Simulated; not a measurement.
# Ga15N16, PBE: a self-consistent calculation at fixed positions

Program: an electronic-structure code (development build), plane waves with its own PAW datasets. The cell is a crystal's, with a point defect. It was generated, and needn't be a real material.

## Input

Lengths are in Å, energies in eV and positions fractional. Keys for the starting density, mixing and convergence are left out.

```yaml
crystal:
  lattice:
    - [6.37953526, 0.0, 0.0]
    - [-3.18976763, 5.5248396, 0.0]
    - [0.0, 0.0, 10.30294945]
  atoms:
    - { symbol: Ga, position: [0.166666667, 0.833333333, 0.5], spin: 2.43 }
    - { symbol: Ga, position: [0.166666667, 0.333333333, 0.0], spin: 2.43 }
    - { symbol: Ga, position: [0.166666667, 0.333333333, 0.5], spin: 2.43 }
    - { symbol: Ga, position: [0.666666667, 0.833333333, 0.0], spin: 2.43 }
    - { symbol: Ga, position: [0.666666667, 0.833333333, 0.5], spin: 2.43 }
    - { symbol: Ga, position: [0.666666667, 0.333333333, 0.0], spin: 2.43 }
    - { symbol: Ga, position: [0.666666667, 0.333333333, 0.5], spin: 2.43 }
    - { symbol: Ga, position: [0.333333333, 0.666666667, 0.25], spin: 2.43 }
    - { symbol: Ga, position: [0.333333333, 0.666666667, 0.75], spin: 2.43 }
    - { symbol: Ga, position: [0.333333333, 0.166666667, 0.25], spin: 2.43 }
    - { symbol: Ga, position: [0.333333333, 0.166666667, 0.75], spin: 2.43 }
    - { symbol: Ga, position: [0.833333333, 0.666666667, 0.25], spin: 2.43 }
    - { symbol: Ga, position: [0.833333333, 0.666666667, 0.75], spin: 2.43 }
    - { symbol: Ga, position: [0.833333333, 0.166666667, 0.25], spin: 2.43 }
    - { symbol: Ga, position: [0.833333333, 0.166666667, 0.75], spin: 2.43 }
    - { symbol: "N", position: [0.166666667, 0.833333333, 0.1895], spin: 2.43 }
    - { symbol: "N", position: [0.166666667, 0.833333333, 0.6895], spin: 2.43 }
    - { symbol: "N", position: [0.166666667, 0.333333333, 0.1895], spin: 2.43 }
    - { symbol: "N", position: [0.166666667, 0.333333333, 0.6895], spin: 2.43 }
    - { symbol: "N", position: [0.666666667, 0.833333333, 0.1895], spin: 2.43 }
    - { symbol: "N", position: [0.666666667, 0.833333333, 0.6895], spin: 2.43 }
    - { symbol: "N", position: [0.666666667, 0.333333333, 0.1895], spin: 2.43 }
    - { symbol: "N", position: [0.666666667, 0.333333333, 0.6895], spin: 2.43 }
    - { symbol: "N", position: [0.333333333, 0.666666667, 0.4395], spin: 2.43 }
    - { symbol: "N", position: [0.333333333, 0.666666667, 0.9395], spin: 2.43 }
    - { symbol: "N", position: [0.333333333, 0.166666667, 0.4395], spin: 2.43 }
    - { symbol: "N", position: [0.333333333, 0.166666667, 0.9395], spin: 2.43 }
    - { symbol: "N", position: [0.833333333, 0.666666667, 0.4395], spin: 2.43 }
    - { symbol: "N", position: [0.833333333, 0.666666667, 0.9395], spin: 2.43 }
    - { symbol: "N", position: [0.833333333, 0.166666667, 0.4395], spin: 2.43 }
    - { symbol: "N", position: [0.833333333, 0.166666667, 0.9395], spin: 2.43 }
kpoints:
  mp_grid: { grid: [3, 3, 2], shift: [0.0, 0.0, 0.5] }
magnetization:
  spin_polarized: true
scf:
  occupations: { method: gaussian, width: 0.0108 }
  lower_state_search: "off"
hamiltonian:
  pseudopotentials: { kind: paw }
  xc: pbe
basis:
  ecutwfc: 420
```

## Result

- Free energy: -62896.0746 eV per cell, -2028.9056 eV per atom (its zero depends on the PAW datasets)
- Valence electrons: 275
- Spin: collinear

Electrons near each atom are the smooth valence density's integral over a sphere (radii in Å: Ga 1.40, N 1.02). The spheres may overlap, only waves up to 11 Å⁻¹ are summed, and the values aren't ionic charges. The spin moments are the program's own, from other spheres that don't overlap.

| Atom | Electrons | Spin moment, μB |
|---|---|---|
| Ga 1 | 13.01 | 0.00 |
| Ga 2 | 12.97 | 0.00 |
| Ga 3 | 13.01 | 0.00 |
| Ga 4 | 12.97 | 0.00 |
| Ga 5 | 13.01 | 0.00 |
| Ga 6 | 12.97 | 0.00 |
| Ga 7 | 13.01 | 0.00 |
| Ga 8 | 12.99 | 0.00 |
| Ga 9 | 12.99 | 0.00 |
| Ga 10 | 12.99 | 0.00 |
| Ga 11 | 12.99 | 0.00 |
| Ga 12 | 12.99 | 0.00 |
| Ga 13 | 12.99 | 0.00 |
| Ga 14 | 13.01 | 0.00 |
| Ga 15 | 13.00 | 0.00 |
| N 16 | 4.77 | 0.45 |
| N 17 | 5.00 | 0.02 |
| N 18 | 5.01 | -0.01 |
| N 19 | 5.01 | 0.02 |
| N 20 | 5.01 | -0.01 |
| N 21 | 5.01 | 0.02 |
| N 22 | 5.01 | -0.01 |
| N 23 | 5.01 | 0.02 |
| N 24 | 5.01 | 0.03 |
| N 25 | 4.77 | 0.45 |
| N 26 | 5.01 | 0.03 |
| N 27 | 4.77 | 0.45 |
| N 28 | 5.01 | 0.03 |
| N 29 | 4.77 | 0.45 |
| N 30 | 5.01 | 0.00 |
| N 31 | 5.01 | -0.01 |

Long-wave Fourier components of the smooth valence density, as the integral over the cell of the density times exp(-iG·r), in electrons:

| h k l | d, Å | Re | Im |
|---|---|---|---|
| 0 0 1 | 10.303 | -12.4 | -0.01 |
| 1 0 0 | 5.525 | -5.63 | 9.82 |
| 1 -1 0 | 5.525 | 5.63 | 9.82 |
| 0 1 0 | 5.525 | -5.63 | -9.82 |
| 0 0 2 | 5.152 | -11.1 | -0.07 |
| 0 1 1 | 4.869 | -5.47 | -9.45 |
| 0 1 -1 | 4.869 | -5.42 | -9.50 |
| 1 0 1 | 4.869 | -5.42 | 9.50 |
| 1 0 -1 | 4.869 | -5.47 | 9.45 |
| 1 -1 1 | 4.869 | 5.47 | 9.45 |
| 1 -1 -1 | 4.869 | 5.42 | 9.50 |
| 1 0 2 | 3.768 | -4.96 | 8.68 |
| 1 0 -2 | 3.768 | -4.93 | 8.62 |
| 1 -1 2 | 3.768 | 4.93 | 8.62 |

This state isn't known to be the ground state.
